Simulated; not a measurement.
# S6CoReSr2, r2SCAN: a self-consistent calculation at fixed positions

Program: an electronic-structure code (development build), plane waves with its own PAW datasets. The cell is a known structure type with other elements put in, at an estimated volume. It was generated, and needn't be a real material.

## Input

Lengths are in Å, energies in eV and positions fractional. Keys for the starting density, mixing and convergence are left out.

```yaml
crystal:
  lattice:
    - [0.0, 6.531154, 0.0]
    - [6.531154, 0.0, 0.0]
    - [3.265577, 3.265577, -4.667642]
  atoms:
    - { symbol: S, position: [0.2282, 0.2897, 0.0] }
    - { symbol: S, position: [0.2897, 0.7718, 0.0] }
    - { symbol: S, position: [0.7718, 0.7103, 0.0] }
    - { symbol: S, position: [0.7103, 0.2282, 0.0] }
    - { symbol: Co, position: [0.0, 0.0, 0.0] }
    - { symbol: Re, position: [0.5, 0.5, 0.0] }
    - { symbol: Sr, position: [0.75, 0.25, 0.5] }
    - { symbol: Sr, position: [0.25, 0.75, 0.5] }
    - { symbol: S, position: [0.2575, 0.2575, 0.485] }
    - { symbol: S, position: [0.7425, 0.7425, 0.515] }
kpoints:
  mp_grid: { grid: [4, 4, 4], shift: [0.0, 0.0, 0.0] }
magnetization:
  spin_polarized: false
scf:
  occupations: { method: fermi_dirac }
  lower_state_search: "off"
hamiltonian:
  pseudopotentials: { kind: paw }
  xc: r2scan
basis:
  ecutwfc: 500
```

## Result

- Free energy: -28565.6017 eV per cell, -2856.5602 eV per atom (its zero depends on the PAW datasets)
- Energy extrapolated to zero smearing: -28565.4745 eV per cell
- Valence electrons: 88
- k-points at the start of the run: 14
- Spin: not polarised

Electrons near each atom are the smooth valence density's integral over a sphere (radii in Å: S 1.32, Co 1.39, Re 1.40, Sr 1.40). The spheres may overlap, only waves up to 11 Å⁻¹ are summed, and the values aren't ionic charges.

| Atom | Electrons |
|---|---|
| S 1 | 5.54 |
| S 2 | 5.54 |
| S 3 | 5.54 |
| S 4 | 5.54 |
| Co 5 | 16.53 |
| Re 6 | 14.25 |
| Sr 7 | 7.94 |
| Sr 8 | 7.94 |
| S 9 | 5.53 |
| S 10 | 5.53 |

Long-wave Fourier components of the smooth valence density, as its integral over the cell times exp(-iG·r), in electrons:

| h k l | d, Å | Re | Im |
|---|---|---|---|
| 0 1 0 | 5.351 | 1.67 | 0.00 |
| 0 1 1 | 5.351 | 1.67 | 0.00 |
| 1 0 0 | 5.351 | 1.67 | 0.00 |
| 1 0 1 | 5.351 | 1.67 | 0.00 |
| 0 0 1 | 4.668 | 21.2 | 0.00 |
| 1 1 1 | 4.618 | 20.4 | 0.00 |
| 1 -1 0 | 4.618 | 20.4 | 0.00 |
| 1 1 0 | 3.283 | 25.5 | 0.00 |
| 1 1 2 | 3.283 | 25.5 | 0.00 |
| 1 -1 1 | 3.283 | 25.5 | 0.00 |
| 1 -1 -1 | 3.283 | 25.5 | 0.00 |
| 0 2 1 | 3.266 | 26.8 | 0.00 |
| 2 0 1 | 3.266 | 26.8 | 0.00 |
| 0 1 2 | 2.809 | 4.68 | 0.00 |

This state isn't known to be the ground state.
